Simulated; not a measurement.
# HNaZrGa, PBE: a self-consistent calculation at fixed positions

Program: an electronic-structure code (development build), plane waves with its own PAW datasets. The cell is a known structure type with other elements put in, at an estimated volume. It was generated, and needn't be a real material.

## Input

Lengths are in Å, energies in eV and positions fractional. Keys for the starting density, mixing and convergence are left out.

```yaml
crystal:
  lattice:
    - [2.0189, 3.496836, 0.0]
    - [-2.0189, 3.496836, 0.0]
    - [0.0, 0.0, 4.769794]
  atoms:
    - { symbol: H, position: [0.6667, 0.6666, 0.9067] }
    - { symbol: Na, position: [0.3333, 0.3334, 0.4352] }
    - { symbol: Zr, position: [0.0, 0.0, 0.0] }
    - { symbol: Ga, position: [0.6667, 0.6666, 0.5567] }
kpoints:
  mp_grid: { grid: [5, 5, 4], shift: [0.0, 0.0, 0.0] }
magnetization:
  spin_polarized: false
scf:
  occupations: { method: fermi_dirac, width: 0.0211 }
  lower_state_search: "off"
hamiltonian:
  pseudopotentials: { kind: paw }
  xc: pbe
basis:
  ecutwfc: 420
```

## Result

- Free energy: -9466.6390 eV per cell, -2366.6598 eV per atom (its zero depends on the PAW datasets)
- Energy extrapolated to zero smearing: -9466.6361 eV per cell
- Valence electrons: 35
- k-points at the start of the run: 33
- Spin: not polarised

Electrons near each atom are the smooth valence density's integral over a sphere (radii in Å: H 0.66, Na 1.40, Zr 1.40, Ga 1.40). The spheres may overlap, only waves up to 11 Å⁻¹ are summed, and the values aren't ionic charges.

| Atom | Electrons |
|---|---|
| H 1 | 0.65 |
| Na 2 | 8.80 |
| Zr 3 | 9.77 |
| Ga 4 | 12.11 |

Long-wave Fourier components of the smooth valence density, as its integral over the cell times exp(-iG·r), in electrons:

| h k l | d, Å | Re | Im |
|---|---|---|---|
| 0 0 1 | 4.770 | -8.07 | 1.25 |
| 0 1 0 | 3.497 | -1.97 | 2.98 |
| 1 0 0 | 3.497 | -1.96 | 2.98 |
| 1 1 0 | 3.497 | -1.96 | -2.98 |
| 0 1 1 | 2.820 | 7.06 | -1.93 |
| 0 1 -1 | 2.820 | 17.3 | -1.17 |
| 1 0 1 | 2.820 | 7.05 | -1.93 |
| 1 0 -1 | 2.820 | 17.3 | -1.17 |
| 1 1 1 | 2.820 | 17.3 | 1.17 |
| 1 1 -1 | 2.820 | 7.05 | 1.93 |
| 0 0 2 | 2.385 | 14.6 | -0.28 |
| 1 2 0 | 2.019 | 16.0 | 0.00 |
| 1 -1 0 | 2.019 | 16.0 | 0.00 |
| 2 1 0 | 2.019 | 16.0 | 0.00 |

This state isn't known to be the ground state.
